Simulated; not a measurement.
# YSi2Co2, r2SCAN: a self-consistent calculation at fixed positions

Program: an electronic-structure code (development build), plane waves with its own PAW datasets. The cell is a known structure type with other elements put in, at an estimated volume. It was generated, and needn't be a real material.

## Input

Lengths are in Å, energies in eV and positions fractional. Keys for the starting density, mixing and convergence are left out.

```yaml
crystal:
  lattice:
    - [0.0, 4.016973, 0.0]
    - [4.016973, 0.0, 0.0]
    - [2.008486, 2.008486, -4.996496]
  atoms:
    - { symbol: "Y", position: [0.0, 0.0, 0.0] }
    - { symbol: Si, position: [0.378, 0.378, 0.244] }
    - { symbol: Si, position: [0.622, 0.622, 0.756] }
    - { symbol: Co, position: [0.75, 0.25, 0.5] }
    - { symbol: Co, position: [0.25, 0.75, 0.5] }
kpoints:
  mp_grid: { grid: [5, 5, 4], shift: [0.0, 0.0, 0.5] }
magnetization:
  spin_polarized: false
scf:
  occupations: { method: fermi_dirac, width: 0.0133 }
  lower_state_search: "off"
hamiltonian:
  pseudopotentials: { kind: paw }
  xc: r2scan
basis:
  ecutwfc: 500
```

## Result

- Free energy: -15404.2186 eV per cell, -3080.8437 eV per atom (its zero depends on the PAW datasets)
- Energy extrapolated to zero smearing: -15404.2175 eV per cell
- Valence electrons: 53
- k-points at the start of the run: 30
- Spin: not polarised

Electrons near each atom are the smooth valence density's integral over a sphere (radii in Å: Y 1.40, Si 1.40, Co 1.39). The spheres may overlap, only waves up to 11 Å⁻¹ are summed, and the values aren't ionic charges.

| Atom | Electrons |
|---|---|
| Y 1 | 8.79 |
| Si 2 | 3.65 |
| Si 3 | 3.65 |
| Co 4 | 16.78 |
| Co 5 | 16.78 |

Long-wave Fourier components of the smooth valence density, as its integral over the cell times exp(-iG·r), in electrons:

| h k l | d, Å | Re | Im |
|---|---|---|---|
| 0 0 1 | 4.997 | -22.1 | 0.00 |
| 0 1 0 | 3.727 | 3.96 | 0.00 |
| 0 1 1 | 3.727 | 3.96 | 0.00 |
| 1 0 0 | 3.727 | 3.96 | 0.00 |
| 1 0 1 | 3.727 | 3.96 | 0.00 |
| 1 1 1 | 2.840 | -17.9 | 0.00 |
| 1 -1 0 | 2.840 | -17.9 | 0.00 |
| 0 1 2 | 2.564 | 5.05 | 0.00 |
| 1 0 2 | 2.564 | 5.05 | 0.00 |
| 0 1 -1 | 2.564 | 5.05 | 0.00 |
| 1 0 -1 | 2.564 | 5.05 | 0.00 |
| 0 0 2 | 2.498 | 25.5 | 0.00 |
| 1 1 0 | 2.469 | 26.5 | 0.00 |
| 1 1 2 | 2.469 | 26.5 | 0.00 |

This state isn't known to be the ground state.
